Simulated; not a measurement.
# MnO5H2Mg3, a composed functional +U: a self-consistent calculation at fixed positions

Program: an electronic-structure code (development build), plane waves with its own PAW datasets. The cell is a stack of two films. It was generated, and needn't be a real material.

## Input

Lengths are in Å, energies in eV and positions fractional. Keys for the starting density, mixing and convergence are left out.

```yaml
crystal:
  lattice:
    - [3.280876, -0.040221, 0.033386]
    - [0.788701, 3.571566, -0.05037]
    - [0.100533, -0.156107, 9.772423]
  atoms:
    - { symbol: Mn, position: [0.192157, 0.294784, 0.041126], spin: 4.5 }
    - { symbol: O, position: [0.51944, 0.633837, 0.12516], spin: 0.0 }
    - { symbol: O, position: [0.859389, 0.968283, 0.325908], spin: 0.0 }
    - { symbol: H, position: [0.523523, 0.637087, 0.204765], spin: 0.0 }
    - { symbol: H, position: [0.849458, 0.966221, 0.241452], spin: 0.0 }
    - { symbol: Mg, position: [0.541507, 0.79986, 0.484976], spin: 0.0 }
    - { symbol: Mg, position: [0.04035, 0.315977, 0.683803], spin: 0.0 }
    - { symbol: Mg, position: [0.547882, 0.801904, 0.879206], spin: 0.0 }
    - { symbol: O, position: [0.527134, 0.302826, 0.486125], spin: 0.0 }
    - { symbol: O, position: [0.047615, 0.807721, 0.678669], spin: 0.0 }
    - { symbol: O, position: [0.543651, 0.287147, 0.877406], spin: 0.0 }
kpoints:
  mp_grid: { grid: [6, 5, 2], shift: [0.0, 0.0, 0.5] }
magnetization:
  spin_polarized: true
scf:
  occupations: { method: fermi_dirac }
hamiltonian:
  pseudopotentials: { kind: paw }
  xc: { exchange: r2scan, correlation: pbesol }
  hubbard:
    projectors: all-electron-ortho-atomic
    sites:
      - { species: Mn, l: d, u_eff: 5.62 }
      - { species: O, l: p, u_eff: 2.19 }
basis:
  ecutwfc: 500
```

## Result

- Free energy: -12571.6204 eV per cell, -1142.8746 eV per atom (its zero depends on the PAW datasets)
- Energy extrapolated to zero smearing: -12571.5766 eV per cell
- Valence electrons: 77
- k-points at the start of the run: 30
- Spin: collinear
- Total spin moment of the cell: about 4.1 μB

Electrons near each atom are the smooth valence density's integral over a sphere (radii in Å: Mn 1.40, O 0.95, H 0.66, Mg 1.40). The spheres may overlap, only waves up to 11 Å⁻¹ are summed, and the values aren't ionic charges. The spin moments are the program's own, from other spheres that don't overlap.

| Atom | Electrons | Spin moment, μB |
|---|---|---|
| Mn 1 | 14.22 | 4.00 |
| O 2 | 6.12 | 0.01 |
| O 3 | 5.99 | -0.06 |
| H 4 | 1.70 | 0.00 |
| H 5 | 1.53 | 0.00 |
| Mg 6 | 9.97 | 0.00 |
| Mg 7 | 9.87 | 0.00 |
| Mg 8 | 10.01 | -0.01 |
| O 9 | 5.71 | -0.38 |
| O 10 | 5.82 | -0.03 |
| O 11 | 5.90 | 0.03 |

Long-wave Fourier components of the smooth valence density, as its integral over the cell times exp(-iG·r), in electrons:

| h k l | d, Å | Re | Im |
|---|---|---|---|
| 0 0 1 | 9.767 | 4.83 | 8.32 |
| 0 0 2 | 4.883 | 11.6 | -1.64 |
| 0 1 0 | 3.580 | -0.60 | -2.92 |
| 0 1 -1 | 3.396 | -8.96 | -6.13 |
| 0 1 1 | 3.327 | -4.69 | -9.51 |
| 0 0 3 | 3.256 | 0.67 | -6.82 |
| 1 0 0 | 3.212 | -9.75 | -2.32 |
| 1 0 1 | 3.075 | -0.26 | -5.98 |
| 1 0 -1 | 3.027 | -5.05 | -12.9 |
| 0 1 -2 | 2.932 | 2.31 | -15.7 |
| 0 1 2 | 2.844 | -9.53 | 5.05 |
| 1 0 2 | 2.717 | -29.0 | -21.4 |
| 1 1 0 | 2.678 | -9.81 | -6.06 |
| 1 0 -2 | 2.651 | -4.23 | 9.80 |

This state isn't known to be the ground state.
